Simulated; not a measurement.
# In2Bi4S8Br2, PBE: a self-consistent calculation at fixed positions

Program: an electronic-structure code (development build), plane waves with its own PAW datasets. The cell is a known structure type with other elements put in, at an estimated volume. It was generated, and needn't be a real material.

## Input

Lengths are in Å, energies in eV and positions fractional. Keys for the starting density, mixing and convergence are left out.

```yaml
crystal:
  lattice:
    - [0.0, 3.941282, 0.0]
    - [9.978706, -1.970641, 0.0]
    - [-4.573995, 1.970641, -10.100901]
  atoms:
    - { symbol: In, position: [0.8375, 0.1126, 0.4376] }
    - { symbol: In, position: [0.1625, 0.8874, 0.5624] }
    - { symbol: Bi, position: [0.20117, 0.30474, 0.9024] }
    - { symbol: Bi, position: [0.79883, 0.69526, 0.0976] }
    - { symbol: Bi, position: [0.5478, 0.3252, 0.2296] }
    - { symbol: Bi, position: [0.4522, 0.6748, 0.7704] }
    - { symbol: S, position: [0.2851, 0.9169, 0.3467] }
    - { symbol: S, position: [0.7149, 0.0831, 0.6533] }
    - { symbol: S, position: [0.5941, 0.1646, 0.9764] }
    - { symbol: S, position: [0.4059, 0.8354, 0.0236] }
    - { symbol: S, position: [0.1784, 0.5019, 0.1451] }
    - { symbol: S, position: [0.8216, 0.4981, 0.8549] }
    - { symbol: S, position: [0.9592, 0.1366, 0.2182] }
    - { symbol: S, position: [0.0408, 0.8634, 0.7818] }
    - { symbol: Br, position: [0.3964, 0.3278, 0.535] }
    - { symbol: Br, position: [0.6036, 0.6722, 0.465] }
kpoints:
  mp_grid: { grid: [5, 2, 2], shift: [0.5, 0.0, 0.0] }
magnetization:
  spin_polarized: false
scf:
  occupations: { method: fermi_dirac }
  lower_state_search: "off"
hamiltonian:
  pseudopotentials: { kind: paw }
  xc: pbe
basis:
  ecutwfc: 420
```

## Result

- Free energy: -73572.2206 eV per cell, -4598.2638 eV per atom (its zero depends on the PAW datasets)
- Energy extrapolated to zero smearing: -73572.2206 eV per cell
- Valence electrons: 148
- k-points at the start of the run: 12
- Spin: not polarised

Electrons near each atom are the smooth valence density's integral over a sphere (radii in Å: In 1.40, Bi 1.40, S 1.32, Br 1.40). The spheres may overlap, only waves up to 11 Å⁻¹ are summed, and the values aren't ionic charges.

| Atom | Electrons |
|---|---|
| In 1 | 11.42 |
| In 2 | 11.42 |
| Bi 3 | 12.66 |
| Bi 4 | 12.66 |
| Bi 5 | 12.68 |
| Bi 6 | 12.68 |
| S 7 | 5.30 |
| S 8 | 5.30 |
| S 9 | 5.26 |
| S 10 | 5.26 |
| S 11 | 5.29 |
| S 12 | 5.29 |
| S 13 | 5.27 |
| S 14 | 5.27 |
| Br 15 | 6.10 |
| Br 16 | 6.10 |

Long-wave Fourier components of the smooth valence density, as its integral over the cell times exp(-iG·r), in electrons:

| h k l | d, Å | Re | Im |
|---|---|---|---|
| 0 0 1 | 10.101 | 4.95 | 0.00 |
| 0 1 0 | 9.090 | 2.00 | 0.00 |
| 0 1 -1 | 8.798 | -10.4 | 0.00 |
| 0 1 1 | 5.690 | -36.0 | 0.00 |
| 0 1 -2 | 5.477 | -3.54 | 0.00 |
| 0 0 2 | 5.051 | 4.42 | 0.00 |
| 0 2 -1 | 4.985 | -14.1 | 0.00 |
| 0 2 0 | 4.545 | -24.2 | 0.00 |
| 0 2 -2 | 4.399 | -2.65 | 0.00 |
| 1 0 0 | 3.846 | -7.31 | 0.00 |
| 1 -1 1 | 3.846 | -7.31 | 0.00 |
| 0 1 2 | 3.799 | 25.6 | 0.00 |
| 1 0 1 | 3.724 | 11.6 | 0.00 |
| 1 -1 0 | 3.724 | 11.6 | 0.00 |

This state isn't known to be the ground state.
